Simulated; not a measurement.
# HgNSb3, PBE0: a self-consistent calculation at fixed positions

Program: an electronic-structure code (development build), plane waves with its own PAW datasets. The cell is a known structure type with other elements put in, at an estimated volume. It was generated, and needn't be a real material.

## Input

Lengths are in Å, energies in eV and positions fractional. Keys for the starting density, mixing and convergence are left out.

```yaml
crystal:
  lattice:
    - [5.019306, 0.0, 0.0]
    - [0.0, 5.019306, 0.0]
    - [0.0, 0.0, 5.019306]
  atoms:
    - { symbol: Hg, position: [0.5, 0.5, 0.5] }
    - { symbol: "N", position: [0.0, 0.0, 0.0] }
    - { symbol: Sb, position: [0.0, 0.5, 0.5] }
    - { symbol: Sb, position: [0.5, 0.0, 0.5] }
    - { symbol: Sb, position: [0.5, 0.5, 0.0] }
kpoints:
  mp_grid: { grid: [2, 2, 2], shift: [0, 0, 0] }
magnetization:
  spin_polarized: false
scf:
  occupations: { method: fermi_dirac }
hamiltonian:
  pseudopotentials: { kind: paw }
  xc: pbe0
basis:
  ecutwfc: 420
```

## Result

The hybrid ran on the mesh above. Its free energy and density were then corrected to a 4×4×4 mesh, by adding the change that a PBE run showed between the two meshes.

- Free energy: -33647.7334 eV per cell, -6729.5467 eV per atom (its zero depends on the PAW datasets)
- Valence electrons: 70
- k-points at the start of the run: 4
- Spin: not polarised

Electrons near each atom are the smooth valence density's integral over a sphere (radii in Å: Hg 1.40, N 1.02, Sb 1.40). The spheres may overlap, only waves up to 11 Å⁻¹ are summed, and the values aren't ionic charges.

| Atom | Electrons |
|---|---|
| Hg 1 | 19.45 |
| N 2 | 4.13 |
| Sb 3 | 13.09 |
| Sb 4 | 13.09 |
| Sb 5 | 13.09 |

Long-wave Fourier components of the smooth valence density, as its integral over the cell times exp(-iG·r), in electrons:

| h k l | d, Å | Re | Im |
|---|---|---|---|
| 0 0 1 | 5.019 | -24.0 | 0.00 |
| 0 1 0 | 5.019 | -24.0 | 0.00 |
| 1 0 0 | 5.019 | -24.0 | 0.00 |
| 0 1 1 | 3.549 | 7.88 | 0.00 |
| 0 1 -1 | 3.549 | 7.88 | 0.00 |
| 1 0 1 | 3.549 | 7.88 | 0.00 |
| 1 0 -1 | 3.549 | 7.88 | 0.00 |
| 1 1 0 | 3.549 | 7.88 | 0.00 |
| 1 -1 0 | 3.549 | 7.88 | 0.00 |
| 1 1 1 | 2.898 | 16.7 | 0.00 |
| 1 1 -1 | 2.898 | 16.7 | 0.00 |
| 1 -1 1 | 2.898 | 16.7 | 0.00 |
| 1 -1 -1 | 2.898 | 16.7 | 0.00 |
| 0 0 2 | 2.510 | 35.7 | 0.00 |

This state isn't known to be the ground state.
